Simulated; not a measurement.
# Cr4Sn8, PBEsol: a self-consistent calculation at fixed positions

Program: an electronic-structure code (development build), plane waves with its own PAW datasets. The cell is disordered. It was generated, and needn't be a real material.

## Input

Lengths are in Å, energies in eV and positions fractional. Keys for the starting density, mixing and convergence are left out.

```yaml
crystal:
  lattice:
    - [5.608065, 0.494857, -1.005894]
    - [0.207585, 7.047938, 0.797246]
    - [0.409334, 0.940391, 6.530912]
  atoms:
    - { symbol: Cr, position: [0.257995, 0.402376, 0.527903] }
    - { symbol: Cr, position: [0.62301, 0.686976, 0.460716] }
    - { symbol: Cr, position: [0.003686, 0.061758, 0.974835] }
    - { symbol: Cr, position: [0.50188, 0.067478, 0.106587] }
    - { symbol: Sn, position: [0.471109, 0.441359, 0.172977] }
    - { symbol: Sn, position: [0.64627, 0.373806, 0.817689] }
    - { symbol: Sn, position: [0.313446, 0.010507, 0.481484] }
    - { symbol: Sn, position: [0.022666, 0.585209, 0.775496] }
    - { symbol: Sn, position: [0.940836, 0.288022, 0.255567] }
    - { symbol: Sn, position: [0.355199, 0.804086, 0.895271] }
    - { symbol: Sn, position: [0.848003, 0.98084, 0.590686] }
    - { symbol: Sn, position: [0.82148, 0.703343, 0.092193] }
kpoints:
  mp_grid: { grid: [3, 3, 3], shift: [0.5, 0.0, 0.5] }
magnetization:
  spin_polarized: false
scf:
  occupations: { method: fermi_dirac }
  lower_state_search: "off"
hamiltonian:
  pseudopotentials: { kind: paw }
  xc: pbesol
basis:
  ecutwfc: 420
```

## Result

- Free energy: -60983.0378 eV per cell, -5081.9198 eV per atom (its zero depends on the PAW datasets)
- Energy extrapolated to zero smearing: -60982.7196 eV per cell
- Valence electrons: 168
- k-points at the start of the run: 14
- Spin: not polarised

Electrons near each atom are the smooth valence density's integral over a sphere (radii in Å: Cr 1.40, Sn 1.40). The spheres may overlap, only waves up to 11 Å⁻¹ are summed, and the values aren't ionic charges.

| Atom | Electrons |
|---|---|
| Cr 1 | 13.10 |
| Cr 2 | 13.10 |
| Cr 3 | 13.11 |
| Cr 4 | 13.10 |
| Sn 5 | 12.52 |
| Sn 6 | 12.44 |
| Sn 7 | 12.44 |
| Sn 8 | 12.49 |
| Sn 9 | 12.48 |
| Sn 10 | 12.51 |
| Sn 11 | 12.37 |
| Sn 12 | 12.45 |

Long-wave Fourier components of the smooth valence density, as its integral over the cell times exp(-iG·r), in electrons:

| h k l | d, Å | Re | Im |
|---|---|---|---|
| 0 1 0 | 6.809 | -0.45 | -0.50 |
| 0 0 1 | 6.340 | 7.30 | -0.66 |
| 1 0 0 | 5.645 | -5.48 | 5.93 |
| 0 1 1 | 5.414 | -9.33 | -0.69 |
| 1 1 0 | 4.641 | -1.95 | -7.91 |
| 1 0 -1 | 4.517 | -2.21 | -2.60 |
| 0 1 -1 | 4.125 | 15.7 | 2.05 |
| 1 -1 0 | 4.101 | 12.0 | -0.65 |
| 1 0 1 | 3.968 | 6.67 | 20.2 |
| 1 -1 -1 | 3.929 | -19.9 | -5.39 |
| 1 1 1 | 3.886 | 4.32 | 11.3 |
| 1 1 -1 | 3.618 | 24.4 | -11.9 |
| 0 2 0 | 3.405 | 16.2 | 0.60 |
| 0 2 1 | 3.400 | -13.4 | -1.45 |

This state isn't known to be the ground state.
